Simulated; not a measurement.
# Ge2Co2As2F2, PBE +U: a self-consistent calculation at fixed positions

Program: an electronic-structure code (development build), plane waves with its own PAW datasets. The cell is a known structure type with other elements put in, then strained and with its atoms displaced. It was generated, and needn't be a real material.

## Input

Lengths are in Å, energies in eV and positions fractional. Keys for the starting density, mixing and convergence are left out.

```yaml
crystal:
  lattice:
    - [3.748732, -0.07967, 0.007855]
    - [-0.07967, 3.738216, -0.017503]
    - [0.016376, -0.036489, 7.891246]
  atoms:
    - { symbol: Ge, position: [0.229676, 0.223288, 0.134277] }
    - { symbol: Ge, position: [0.754228, 0.738144, 0.861478] }
    - { symbol: Co, position: [0.763346, 0.247934, 0.508191], spin: 3.0 }
    - { symbol: Co, position: [0.232877, 0.754627, 0.485802], spin: -3.0 }
    - { symbol: As, position: [0.25389, 0.219144, 0.65063] }
    - { symbol: As, position: [0.732108, 0.718794, 0.335737] }
    - { symbol: F, position: [0.744517, 0.260516, 0.983241] }
    - { symbol: F, position: [0.243826, 0.70115, 0.992049] }
kpoints:
  mp_grid: { grid: [5, 5, 3], shift: [0.0, 0.5, 0.5] }
magnetization:
  spin_polarized: true
scf:
  occupations: { method: fermi_dirac }
hamiltonian:
  pseudopotentials: { kind: paw }
  xc: pbe
  hubbard:
    projectors: all-electron-ortho-atomic
    sites: [{ species: Co, l: d, u_eff: 5.18 }]
basis:
  ecutwfc: 420
```

## Result

- Free energy: -30161.8794 eV per cell, -3770.2349 eV per atom (its zero depends on the PAW datasets)
- Energy extrapolated to zero smearing: -30161.8387 eV per cell
- Valence electrons: 106
- k-points at the start of the run: 38
- Spin: collinear
- Total spin moment of the cell: about 0.0 μB

Electrons near each atom are the smooth valence density's integral over a sphere (radii in Å: Ge 1.40, Co 1.39, As 1.40, F 0.96). The spheres may overlap, only waves up to 11 Å⁻¹ are summed, and the values aren't ionic charges. The spin moments are the program's own, from other spheres that don't overlap.

| Atom | Electrons | Spin moment, μB |
|---|---|---|
| Ge 1 | 12.56 | 0.00 |
| Ge 2 | 12.70 | 0.00 |
| Co 3 | 17.29 | 1.59 |
| Co 4 | 17.31 | -1.59 |
| As 5 | 14.74 | 0.00 |
| As 6 | 14.58 | 0.00 |
| F 7 | 6.77 | 0.00 |
| F 8 | 6.77 | 0.01 |

Long-wave Fourier components of the smooth valence density, as its integral over the cell times exp(-iG·r), in electrons:

| h k l | d, Å | Re | Im |
|---|---|---|---|
| 0 0 1 | 7.891 | -17.3 | 0.00 |
| 0 0 2 | 3.946 | 27.2 | 2.00 |
| 1 0 0 | 3.746 | 2.75 | 0.05 |
| 0 1 0 | 3.736 | -0.59 | -0.15 |
| 1 0 1 | 3.389 | -0.20 | 0.56 |
| 0 1 -1 | 3.388 | -6.85 | -1.06 |
| 1 0 -1 | 3.379 | -1.23 | 0.59 |
| 0 1 1 | 3.364 | 2.52 | 1.96 |
| 0 1 -2 | 2.725 | 36.2 | 3.47 |
| 1 0 2 | 2.722 | -29.4 | -3.39 |
| 1 0 -2 | 2.711 | 34.7 | -0.39 |
| 1 -1 0 | 2.703 | 2.73 | -3.71 |
| 0 1 2 | 2.700 | -38.3 | -7.86 |
| 0 0 3 | 2.630 | -10.2 | 2.70 |

This state isn't known to be the ground state.
